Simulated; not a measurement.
# Ru4Ge4Er3, r2SCAN: a self-consistent calculation at fixed positions

Program: an electronic-structure code (development build), plane waves with its own PAW datasets. The cell is a known structure type with other elements put in, at an estimated volume. It was generated, and needn't be a real material.

## Input

Lengths are in Å, energies in eV and positions fractional. Keys for the starting density, mixing and convergence are left out.

```yaml
crystal:
  lattice:
    - [0.0, 0.0, 4.202834]
    - [0.0, -6.685223, 0.0]
    - [6.978239, 3.342612, -2.101417]
  atoms:
    - { symbol: Ru, position: [0.3282, 0.1402, 0.6564] }
    - { symbol: Ru, position: [0.6718, 0.8598, 0.3436] }
    - { symbol: Ru, position: [0.3282, 0.5162, 0.6564] }
    - { symbol: Ru, position: [0.6718, 0.4838, 0.3436] }
    - { symbol: Ge, position: [0.5, 0.809, 0.0] }
    - { symbol: Ge, position: [0.5, 0.191, 0.0] }
    - { symbol: Ge, position: [0.212, 0.712, 0.424] }
    - { symbol: Ge, position: [0.788, 0.288, 0.576] }
    - { symbol: Er, position: [0.0, 0.5, 0.0] }
    - { symbol: Er, position: [0.133, 0.133, 0.266] }
    - { symbol: Er, position: [0.867, 0.867, 0.734] }
kpoints:
  mp_grid: { grid: [5, 3, 3], shift: [0.0, 0.0, 0.5] }
magnetization:
  spin_polarized: false
scf:
  occupations: { method: fermi_dirac }
hamiltonian:
  pseudopotentials: { kind: paw }
  xc: r2scan
basis:
  ecutwfc: 500
```

## Result

- Free energy: -77070.4371 eV per cell, -7006.4034 eV per atom (its zero depends on the PAW datasets)
- Energy extrapolated to zero smearing: -77069.8361 eV per cell
- Valence electrons: 186
- k-points at the start of the run: 23 (the crystal's symmetry wasn't imposed)
- Spin: not polarised

Electrons near each atom are the smooth valence density's integral over a sphere (radii in Å: Ru 1.40, Ge 1.40, Er 1.40). The spheres may overlap, only waves up to 11 Å⁻¹ are summed, and the values aren't ionic charges.

| Atom | Electrons |
|---|---|
| Ru 1 | 15.36 |
| Ru 2 | 15.36 |
| Ru 3 | 15.36 |
| Ru 4 | 15.36 |
| Ge 5 | 13.26 |
| Ge 6 | 13.26 |
| Ge 7 | 13.44 |
| Ge 8 | 13.44 |
| Er 9 | 19.96 |
| Er 10 | 20.08 |
| Er 11 | 20.08 |

Long-wave Fourier components of the smooth valence density, as its integral over the cell times exp(-iG·r), in electrons:

| h k l | d, Å | Re | Im |
|---|---|---|---|
| 0 0 1 | 6.978 | -13.2 | 0.00 |
| 0 1 -1 | 6.029 | -0.24 | 0.00 |
| 0 1 0 | 6.029 | -0.25 | 0.00 |
| 1 0 0 | 4.024 | 0.10 | 0.00 |
| 1 0 -1 | 4.024 | 0.09 | 0.00 |
| 0 1 -2 | 3.819 | -3.55 | 0.00 |
| 0 1 1 | 3.819 | -3.55 | 0.00 |
| 1 1 -1 | 3.558 | 4.05 | 0.00 |
| 1 -1 0 | 3.558 | 4.06 | 0.00 |
| 0 0 2 | 3.489 | 0.91 | 0.00 |
| 0 2 -1 | 3.343 | 21.6 | 0.00 |
| 1 1 -2 | 3.170 | -16.1 | 0.00 |
| 1 -1 1 | 3.170 | -16.1 | 0.00 |
| 1 1 0 | 3.170 | -16.1 | 0.00 |

This state isn't known to be the ground state.
